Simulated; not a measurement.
# SnS4Cu2Zn, a composed functional: a self-consistent calculation at fixed positions

Program: an electronic-structure code (development build), plane waves with its own PAW datasets. The cell is a known structure type with other elements put in, at an estimated volume. It was generated, and needn't be a real material.

## Input

Lengths are in Å, energies in eV and positions fractional. Keys for the starting density, mixing and convergence are left out.

```yaml
crystal:
  lattice:
    - [0.0, 5.47443, 0.0]
    - [5.47443, 0.0, 0.0]
    - [2.737215, 2.737215, -5.455856]
  atoms:
    - { symbol: Sn, position: [0.5, 0.5, 0.0] }
    - { symbol: S, position: [0.6301, 0.6301, 0.2572] }
    - { symbol: S, position: [0.3699, 0.8873, 0.7428] }
    - { symbol: S, position: [0.1127, 0.1127, 0.2572] }
    - { symbol: S, position: [0.8873, 0.3699, 0.7428] }
    - { symbol: Cu, position: [0.75, 0.25, 0.5] }
    - { symbol: Cu, position: [0.25, 0.75, 0.5] }
    - { symbol: Zn, position: [0.0, 0.0, 0.0] }
kpoints:
  mp_grid: { grid: [4, 4, 4], shift: [0.0, 0.0, 0.0] }
magnetization:
  spin_polarized: false
scf:
  occupations: { method: cold, width: 0.0235 }
  lower_state_search: "off"
hamiltonian:
  pseudopotentials: { kind: paw }
  xc:
    exchange: { pbe: { weight: 1.0, kappa: 1.2, mu: 0.1988 } }
    correlation: pbesol
basis:
  ecutwfc: 420
```

## Result

- Free energy: -26202.8159 eV per cell, -3275.3520 eV per atom (its zero depends on the PAW datasets)
- Energy extrapolated to zero smearing: -26202.8159 eV per cell
- Valence electrons: 88
- k-points at the start of the run: 13
- Spin: not polarised

Electrons near each atom are the smooth valence density's integral over a sphere (radii in Å: Sn 1.40, S 1.32, Cu 1.40, Zn 1.40). The spheres may overlap, only waves up to 11 Å⁻¹ are summed, and the values aren't ionic charges.

| Atom | Electrons |
|---|---|
| Sn 1 | 12.34 |
| S 2 | 5.44 |
| S 3 | 5.44 |
| S 4 | 5.44 |
| S 5 | 5.44 |
| Cu 6 | 18.68 |
| Cu 7 | 18.68 |
| Zn 8 | 11.49 |

Long-wave Fourier components of the smooth valence density, as its integral over the cell times exp(-iG·r), in electrons:

| h k l | d, Å | Re | Im |
|---|---|---|---|
| 0 0 1 | 5.456 | -13.6 | 0.00 |
| 0 1 0 | 4.893 | -0.03 | 0.00 |
| 0 1 1 | 4.893 | -0.03 | 0.00 |
| 1 0 0 | 4.893 | -0.03 | 0.00 |
| 1 0 1 | 4.893 | -0.03 | 0.00 |
| 1 1 1 | 3.871 | -13.0 | 0.00 |
| 1 -1 0 | 3.871 | -13.0 | 0.00 |
| 1 1 0 | 3.157 | 46.9 | -11.4 |
| 1 1 2 | 3.157 | 46.9 | 11.4 |
| 1 -1 1 | 3.157 | 46.9 | -11.4 |
| 1 -1 -1 | 3.157 | 46.9 | 11.4 |
| 0 1 2 | 3.030 | -0.08 | 0.00 |
| 0 1 -1 | 3.030 | -0.08 | 0.00 |
| 1 0 2 | 3.030 | -0.08 | 0.00 |

This state isn't known to be the ground state.
